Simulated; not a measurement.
# Zr2Ru4, a composed functional: a self-consistent calculation at fixed positions

Program: an electronic-structure code (development build), plane waves with its own PAW datasets. The cell is a known structure type with other elements put in, at an estimated volume. It was generated, and needn't be a real material.

## Input

Lengths are in Å, energies in eV and positions fractional. Keys for the starting density, mixing and convergence are left out.

```yaml
crystal:
  lattice:
    - [0.0, 3.60547562, 3.60547562]
    - [3.60547562, 0.0, 3.60547562]
    - [3.60547562, 3.60547562, 0.0]
  atoms:
    - { symbol: Zr, position: [0.0, 0.0, 0.0] }
    - { symbol: Zr, position: [0.25, 0.25, 0.25] }
    - { symbol: Ru, position: [0.625, 0.625, 0.625] }
    - { symbol: Ru, position: [0.125, 0.625, 0.625] }
    - { symbol: Ru, position: [0.625, 0.625, 0.125] }
    - { symbol: Ru, position: [0.625, 0.125, 0.625] }
kpoints:
  mp_grid: { grid: [4, 4, 4], shift: [0.0, 0.0, 0.0] }
magnetization:
  spin_polarized: false
scf:
  occupations: { method: fermi_dirac }
  lower_state_search: "off"
hamiltonian:
  pseudopotentials: { kind: paw }
  xc: { exchange: { slater: 0.71, rpw86: 0.29 }, correlation: pbe }
basis:
  ecutwfc: 420
```

## Result

- Free energy: -31262.0097 eV per cell, -5210.3349 eV per atom (its zero depends on the PAW datasets)
- Energy extrapolated to zero smearing: -31261.8944 eV per cell
- Valence electrons: 88
- k-points at the start of the run: 8
- Spin: not polarised

Electrons near each atom are the smooth valence density's integral over a sphere (radii in Å: Zr 1.40, Ru 1.40). The spheres may overlap, only waves up to 11 Å⁻¹ are summed, and the values aren't ionic charges.

| Atom | Electrons |
|---|---|
| Zr 1 | 10.13 |
| Zr 2 | 10.13 |
| Ru 3 | 15.55 |
| Ru 4 | 15.55 |
| Ru 5 | 15.55 |
| Ru 6 | 15.55 |

Long-wave Fourier components of the smooth valence density, as the integral over the cell of the density times exp(-iG·r), in electrons:

| h k l | d, Å | Re | Im |
|---|---|---|---|
| 0 0 1 | 4.163 | -9.11 | 9.11 |
| 0 1 0 | 4.163 | -9.11 | 9.11 |
| 1 0 0 | 4.163 | -9.11 | 9.11 |
| 1 1 1 | 4.163 | -9.11 | -9.11 |
| 0 1 -1 | 2.550 | 9.43 | 0.00 |
| 1 0 -1 | 2.550 | 9.43 | 0.00 |
| 1 1 2 | 2.550 | 9.43 | 0.00 |
| 1 2 1 | 2.550 | 9.43 | 0.00 |
| 1 -1 0 | 2.550 | 9.43 | 0.00 |
| 2 1 1 | 2.550 | 9.43 | 0.00 |
| 0 1 2 | 2.174 | 12.9 | 12.9 |
| 0 2 1 | 2.174 | 12.9 | 12.9 |
| 1 0 2 | 2.174 | 12.9 | 12.9 |
| 1 1 -1 | 2.174 | 12.9 | -12.9 |

This state isn't known to be the ground state.
